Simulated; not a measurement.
# Si2Co2Dy, PBE +U: a self-consistent calculation at fixed positions

Program: an electronic-structure code (development build), plane waves with its own PAW datasets. The cell matches entry 1541024 of the Crystallography Open Database, at 0.960 times its volume per atom.

## Input

Lengths are in Å, energies in eV and positions fractional. Keys for the starting density, mixing and convergence are left out.

```yaml
crystal:
  lattice:
    - [-1.94164156, 1.94164156, 4.8097066]
    - [1.94164156, -1.94164156, 4.8097066]
    - [1.94164156, 1.94164156, -4.8097066]
  atoms:
    - { symbol: Si, position: [0.38, 0.38, 0.0] }
    - { symbol: Si, position: [0.62, 0.62, 0.0] }
    - { symbol: Co, position: [0.75, 0.25, 0.5] }
    - { symbol: Co, position: [0.25, 0.75, 0.5] }
    - { symbol: Dy, position: [0.0, 0.0, 0.0] }
kpoints:
  mp_grid: { grid: [5, 5, 7], shift: [0.5, 0.5, 0.5] }
magnetization:
  spin_polarized: true
scf:
  occupations: { method: cold, width: 0.2796 }
hamiltonian:
  pseudopotentials: { kind: paw }
  xc: pbe
  hubbard:
    projectors: all-electron-ortho-atomic
    sites:
      - { species: Co, l: d, u_eff: 2.63 }
      - { species: Dy, l: f, u_eff: 4.49 }
basis:
  ecutwfc: 420
```

## Result

- Free energy: -22128.6519 eV per cell, -4425.7304 eV per atom (its zero depends on the PAW datasets)
- Energy extrapolated to zero smearing: -22128.6530 eV per cell
- Valence electrons: 62
- k-points at the start of the run: 88 (the crystal's symmetry wasn't imposed)
- Spin: collinear
- Total spin moment of the cell: about 5.0 μB

Electrons near each atom are the smooth valence density's integral over a sphere (radii in Å: Si 1.40, Co 1.39, Dy 1.40). The spheres may overlap, only waves up to 11 Å⁻¹ are summed, and the values aren't ionic charges. The spin moments are the program's own, from other spheres that don't overlap.

| Atom | Electrons | Spin moment, μB |
|---|---|---|
| Si 1 | 3.88 | -0.01 |
| Si 2 | 3.88 | -0.01 |
| Co 3 | 17.10 | -0.93 |
| Co 4 | 17.10 | 0.90 |
| Dy 5 | 17.84 | 5.03 |

Long-wave Fourier components of the smooth valence density, as its integral over the cell times exp(-iG·r), in electrons:

| h k l | d, Å | Re | Im |
|---|---|---|---|
| 1 1 -1 | 4.810 | -13.5 | 0.00 |
| 0 1 0 | 3.601 | 11.6 | 0.00 |
| 0 1 -1 | 3.601 | 11.6 | 0.00 |
| 1 0 0 | 3.601 | 11.6 | 0.00 |
| 1 0 -1 | 3.601 | 11.6 | 0.00 |
| 1 -1 0 | 2.746 | -10.8 | 0.00 |
| 0 0 1 | 2.746 | -10.8 | 0.00 |
| 1 2 -1 | 2.473 | 11.3 | 0.00 |
| 1 2 -2 | 2.473 | 11.3 | 0.00 |
| 2 1 -2 | 2.473 | 11.3 | 0.00 |
| 2 1 -1 | 2.473 | 11.3 | 0.00 |
| 2 2 -2 | 2.405 | 31.4 | 0.00 |
| 0 2 -1 | 2.385 | 32.3 | 0.00 |
| 1 1 0 | 2.385 | 32.3 | 0.00 |

This state isn't known to be the ground state. An open f shell has many self-consistent states, and a run often ends in a higher one.
